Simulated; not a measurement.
# Cu4F8, PBE +U: a self-consistent calculation at fixed positions

Program: an electronic-structure code (development build), plane waves with its own PAW datasets. The cell is strained, with displaced atoms. It was generated, and needn't be a real material.

## Input

Lengths are in Å, energies in eV and positions fractional. Keys for the starting density, mixing and convergence are left out.

```yaml
crystal:
  lattice:
    - [4.689022, 0.016895, 0.012801]
    - [-0.368032, 4.555967, 3.188167]
    - [-0.401453, -4.60359, 3.249825]
  atoms:
    - { symbol: Cu, position: [0.991209, 0.997521, 0.993632] }
    - { symbol: Cu, position: [0.010568, 0.512087, 0.512833] }
    - { symbol: Cu, position: [0.521151, 0.505654, 0.003588] }
    - { symbol: Cu, position: [0.503459, 0.005761, 0.513553] }
    - { symbol: F, position: [0.295152, 0.66503, 0.375121] }
    - { symbol: F, position: [0.292779, 0.165056, 0.871747] }
    - { symbol: F, position: [0.201904, 0.129257, 0.338696] }
    - { symbol: F, position: [0.205618, 0.620407, 0.829287] }
    - { symbol: F, position: [0.690431, 0.823202, 0.129521] }
    - { symbol: F, position: [0.702208, 0.341275, 0.633435] }
    - { symbol: F, position: [0.801522, 0.371098, 0.170076] }
    - { symbol: F, position: [0.799227, 0.862309, 0.676079] }
kpoints:
  mp_grid: { grid: [4, 4, 4], shift: [0.5, 0.0, 0.0] }
magnetization:
  spin_polarized: true
scf:
  occupations: { method: fermi_dirac }
hamiltonian:
  pseudopotentials: { kind: paw }
  xc: pbe
  hubbard:
    projectors: atomic
    sites: [{ species: Cu, l: d, u: 6.26, j: 0.95 }]
basis:
  ecutwfc: 420
```

## Result

- Free energy: -32959.8883 eV per cell, -2746.6574 eV per atom (its zero depends on the PAW datasets)
- Energy extrapolated to zero smearing: -32959.8882 eV per cell
- Valence electrons: 132
- k-points at the start of the run: 32
- Spin: collinear
- Total spin moment of the cell: about 0.0 μB

Electrons near each atom are the smooth valence density's integral over a sphere (radii in Å: Cu 1.40, F 0.96). The spheres may overlap, only waves up to 11 Å⁻¹ are summed, and the values aren't ionic charges. The spin moments are the program's own, from other spheres that don't overlap.

| Atom | Electrons | Spin moment, μB |
|---|---|---|
| Cu 1 | 18.81 | -0.73 |
| Cu 2 | 18.98 | -0.73 |
| Cu 3 | 19.07 | 0.72 |
| Cu 4 | 18.73 | 0.73 |
| F 5 | 6.72 | 0.00 |
| F 6 | 6.71 | -0.01 |
| F 7 | 6.70 | 0.01 |
| F 8 | 6.73 | -0.01 |
| F 9 | 6.75 | 0.02 |
| F 10 | 6.72 | 0.01 |
| F 11 | 6.72 | 0.01 |
| F 12 | 6.74 | -0.01 |

Long-wave Fourier components of the smooth valence density, as its integral over the cell times exp(-iG·r), in electrons:

| h k l | d, Å | Re | Im |
|---|---|---|---|
| 0 0 1 | 5.302 | 0.00 | 3.60 |
| 0 1 0 | 5.234 | -1.15 | 1.86 |
| 1 0 0 | 4.657 | 0.01 | 1.97 |
| 0 1 -1 | 4.579 | 0.49 | -0.71 |
| 1 0 -1 | 3.684 | -0.22 | 3.02 |
| 1 -1 0 | 3.648 | 0.47 | -1.18 |
| 1 0 1 | 3.340 | -0.11 | 5.07 |
| 1 1 0 | 3.332 | -0.74 | 0.28 |
| 1 1 -1 | 3.275 | 63.1 | -2.42 |
| 1 -1 1 | 3.256 | 63.1 | -1.42 |
| 0 1 1 | 3.220 | 0.03 | 0.92 |
| 1 -1 -1 | 2.805 | 53.0 | 1.52 |
| 0 1 -2 | 2.773 | -0.35 | -1.48 |
| 0 2 -1 | 2.744 | 0.19 | -0.43 |

This state isn't known to be the ground state.
